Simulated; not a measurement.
# Eu2Ge2K2Se8, r2SCAN: a self-consistent calculation at fixed positions

Program: an electronic-structure code (development build), plane waves with its own PAW datasets. The cell is a known structure type with other elements put in, then strained and with its atoms displaced. It was generated, and needn't be a real material.

## Input

Lengths are in Å, energies in eV and positions fractional. Keys for the starting density, mixing and convergence are left out.

```yaml
crystal:
  lattice:
    - [6.578128, -0.009295, 0.001004]
    - [-0.009493, 6.710158, -0.001193]
    - [-2.656159, 0.002286, 8.275813]
  atoms:
    - { symbol: Eu, position: [0.257107, 0.977691, 0.932607] }
    - { symbol: Eu, position: [0.732108, 0.463146, 0.043474] }
    - { symbol: Ge, position: [0.719637, 0.999693, 0.817767] }
    - { symbol: Ge, position: [0.280456, 0.505395, 0.181558] }
    - { symbol: K, position: [0.24134, 0.985518, 0.451123] }
    - { symbol: K, position: [0.779921, 0.482585, 0.565147] }
    - { symbol: Se, position: [0.466133, 0.231014, 0.784336] }
    - { symbol: Se, position: [0.539137, 0.736061, 0.218633] }
    - { symbol: Se, position: [0.485236, 0.214515, 0.20512] }
    - { symbol: Se, position: [0.516218, 0.726498, 0.788891] }
    - { symbol: Se, position: [0.926525, 0.996476, 0.657151] }
    - { symbol: Se, position: [0.073597, 0.494474, 0.348601] }
    - { symbol: Se, position: [0.068113, 0.554585, 0.931885] }
    - { symbol: Se, position: [0.922238, 0.045627, 0.070532] }
kpoints:
  mp_grid: { grid: [3, 3, 2], shift: [0.5, 0.5, 0.5] }
magnetization:
  spin_polarized: false
scf:
  occupations: { method: fermi_dirac }
  lower_state_search: "off"
hamiltonian:
  pseudopotentials: { kind: paw }
  xc: r2scan
basis:
  ecutwfc: 500
```

## Result

- Free energy: -73077.9128 eV per cell, -5219.8509 eV per atom (its zero depends on the PAW datasets)
- Energy extrapolated to zero smearing: -73077.9048 eV per cell
- Valence electrons: 208
- k-points at the start of the run: 9
- Spin: not polarised

Electrons near each atom are the smooth valence density's integral over a sphere (radii in Å: Eu 1.40, Ge 1.40, K 1.40, Se 1.40). The spheres may overlap, only waves up to 11 Å⁻¹ are summed, and the values aren't ionic charges.

| Atom | Electrons |
|---|---|
| Eu 1 | 14.75 |
| Eu 2 | 14.71 |
| Ge 3 | 13.69 |
| Ge 4 | 13.51 |
| K 5 | 7.84 |
| K 6 | 7.82 |
| Se 7 | 15.32 |
| Se 8 | 15.22 |
| Se 9 | 15.19 |
| Se 10 | 15.29 |
| Se 11 | 15.27 |
| Se 12 | 15.17 |
| Se 13 | 15.32 |
| Se 14 | 15.28 |

Long-wave Fourier components of the smooth valence density, as its integral over the cell times exp(-iG·r), in electrons:

| h k l | d, Å | Re | Im |
|---|---|---|---|
| 0 0 1 | 8.276 | 48.9 | 3.10 |
| 0 1 0 | 6.710 | 2.07 | -0.15 |
| 1 0 0 | 6.264 | -10.3 | 1.17 |
| 1 0 -1 | 5.944 | 9.05 | 1.20 |
| 0 1 -1 | 5.213 | 4.67 | -36.5 |
| 0 1 1 | 5.211 | -4.11 | 34.7 |
| 1 -1 0 | 4.585 | -2.63 | 6.17 |
| 1 1 0 | 4.572 | -0.56 | 7.27 |
| 1 -1 -1 | 4.455 | -9.84 | -7.24 |
| 1 1 -1 | 4.444 | 7.16 | -3.77 |
| 1 0 1 | 4.391 | -26.8 | 2.30 |
| 0 0 2 | 4.138 | -25.5 | 1.44 |
| 1 0 -2 | 4.072 | 26.7 | 0.25 |
| 1 -1 1 | 3.678 | 2.45 | 6.62 |

This state isn't known to be the ground state.
